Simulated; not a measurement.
# Tl2Nb2, r2SCANh: a self-consistent calculation at fixed positions

Program: an electronic-structure code (development build), plane waves with its own PAW datasets. The cell is a known structure type with other elements put in, then strained and with its atoms displaced. It was generated, and needn't be a real material.

## Input

Lengths are in Å, energies in eV and positions fractional. Keys for the starting density, mixing and convergence are left out.

```yaml
crystal:
  lattice:
    - [0.016474, 3.625211, -0.000806]
    - [3.662413, 0.016474, 0.007794]
    - [1.826257, 1.822207, -6.195608]
  atoms:
    - { symbol: Tl, position: [0.416699, 0.409787, 0.162183], spin: 0.0 }
    - { symbol: Tl, position: [0.202118, 0.68719, 0.683834], spin: 0.0 }
    - { symbol: Nb, position: [0.960425, 0.955448, 0.039709], spin: 1.0 }
    - { symbol: Nb, position: [0.763845, 0.23142, 0.489842], spin: 1.0 }
kpoints:
  mp_grid: { grid: [5, 5, 3], shift: [0, 0, 0] }
magnetization:
  spin_polarized: true
scf:
  occupations: { method: fermi_dirac }
hamiltonian:
  pseudopotentials: { kind: paw }
  xc: r2scanh
basis:
  ecutwfc: 500
```

## Result

- Free energy: -32037.0009 eV per cell, -8009.2502 eV per atom (its zero depends on the PAW datasets)
- Energy extrapolated to zero smearing: -32036.9601 eV per cell
- Valence electrons: 52
- k-points at the start of the run: 38
- Spin: collinear, with every site's spin moment under 0.01 μB

Electrons near each atom are the smooth valence density's integral over a sphere (radii in Å: Tl 1.40, Nb 1.40). The spheres may overlap, only waves up to 11 Å⁻¹ are summed, and the values aren't ionic charges.

| Atom | Electrons |
|---|---|
| Tl 1 | 11.88 |
| Tl 2 | 11.66 |
| Nb 3 | 11.37 |
| Nb 4 | 11.26 |

Long-wave Fourier components of the smooth valence density, as its integral over the cell times exp(-iG·r), in electrons:

| h k l | d, Å | Re | Im |
|---|---|---|---|
| 0 0 1 | 6.199 | 1.02 | -2.76 |
| 0 1 0 | 3.516 | -1.43 | -2.47 |
| 0 1 1 | 3.508 | -6.38 | 5.65 |
| 1 0 1 | 3.480 | 6.72 | 1.20 |
| 1 0 0 | 3.479 | 3.72 | -1.92 |
| 0 0 2 | 3.099 | 4.96 | -14.1 |
| 0 1 -1 | 2.747 | 11.2 | 2.74 |
| 0 1 2 | 2.735 | 12.5 | -3.11 |
| 1 0 2 | 2.726 | -0.46 | 13.3 |
| 1 0 -1 | 2.725 | -1.95 | -8.43 |
| 1 1 1 | 2.588 | 0.40 | 3.97 |
| 1 -1 0 | 2.565 | 0.13 | 1.21 |
| 1 1 0 | 2.391 | 15.5 | 10.4 |
| 1 1 2 | 2.386 | 12.6 | -8.31 |

This state isn't known to be the ground state.
